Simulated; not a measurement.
# Al6Ni4La2, PBE: a self-consistent calculation at fixed positions

Program: an electronic-structure code (development build), plane waves with its own PAW datasets. The cell is strained, with displaced atoms. It was generated, and needn't be a real material.

## Input

Lengths are in Å, energies in eV and positions fractional. Keys for the starting density, mixing and convergence are left out.

```yaml
crystal:
  lattice:
    - [5.049853, 3.888109, 0.069606]
    - [4.973545, -3.789017, 0.027709]
    - [-0.049145, -0.027475, -5.059268]
  atoms:
    - { symbol: Al, position: [0.468815, 0.932416, 0.716067] }
    - { symbol: Al, position: [0.535495, 0.088334, 0.242526] }
    - { symbol: Al, position: [0.928632, 0.481344, 0.214984] }
    - { symbol: Al, position: [0.06827, 0.519082, 0.760405] }
    - { symbol: Ni, position: [0.187145, 0.205903, 0.012517] }
    - { symbol: Ni, position: [0.822093, 0.792258, 0.513052] }
    - { symbol: Ni, position: [0.800377, 0.802802, 0.018074] }
    - { symbol: Ni, position: [0.169659, 0.209357, 0.514771] }
    - { symbol: Al, position: [0.066176, 0.943249, 0.743187] }
    - { symbol: Al, position: [0.945599, 0.063827, 0.266706] }
    - { symbol: La, position: [0.640166, 0.338327, 0.728542] }
    - { symbol: La, position: [0.358102, 0.659694, 0.254147] }
kpoints:
  mp_grid: { grid: [3, 3, 4], shift: [0.0, 0.5, 0.0] }
magnetization:
  spin_polarized: false
scf:
  occupations: { method: fermi_dirac }
  lower_state_search: "off"
hamiltonian:
  pseudopotentials: { kind: paw }
  xc: pbe
basis:
  ecutwfc: 420
```

## Result

- Free energy: -39090.3656 eV per cell, -3257.5305 eV per atom (its zero depends on the PAW datasets)
- Energy extrapolated to zero smearing: -39090.2762 eV per cell
- Valence electrons: 112
- k-points at the start of the run: 19
- Spin: not polarised

Electrons near each atom are the smooth valence density's integral over a sphere (radii in Å: Al 1.40, Ni 1.38, La 1.40). The spheres may overlap, only waves up to 11 Å⁻¹ are summed, and the values aren't ionic charges.

| Atom | Electrons |
|---|---|
| Al 1 | 2.40 |
| Al 2 | 2.39 |
| Al 3 | 2.63 |
| Al 4 | 2.63 |
| Ni 5 | 18.09 |
| Ni 6 | 18.04 |
| Ni 7 | 18.02 |
| Ni 8 | 18.15 |
| Al 9 | 2.64 |
| Al 10 | 2.68 |
| La 11 | 8.30 |
| La 12 | 8.29 |

Long-wave Fourier components of the smooth valence density, as its integral over the cell times exp(-iG·r), in electrons:

| h k l | d, Å | Re | Im |
|---|---|---|---|
| 1 0 0 | 6.152 | 20.1 | 0.76 |
| 0 1 0 | 6.036 | 13.2 | -0.70 |
| 0 0 1 | 5.058 | -1.28 | -0.33 |
| 1 1 0 | 5.010 | -37.0 | -0.65 |
| 1 0 -1 | 3.947 | 3.53 | -0.62 |
| 0 1 -1 | 3.883 | -7.12 | 0.21 |
| 0 1 1 | 3.871 | 9.18 | 0.07 |
| 1 0 1 | 3.869 | -8.41 | -0.13 |
| 1 -1 0 | 3.838 | 53.2 | 2.76 |
| 1 1 -1 | 3.594 | -1.99 | -0.03 |
| 1 1 1 | 3.526 | -3.16 | 0.32 |
| 2 1 0 | 3.085 | -54.2 | -2.74 |
| 2 0 0 | 3.076 | -35.7 | -2.59 |
| 1 -1 -1 | 3.073 | -7.32 | 1.66 |

This state isn't known to be the ground state.
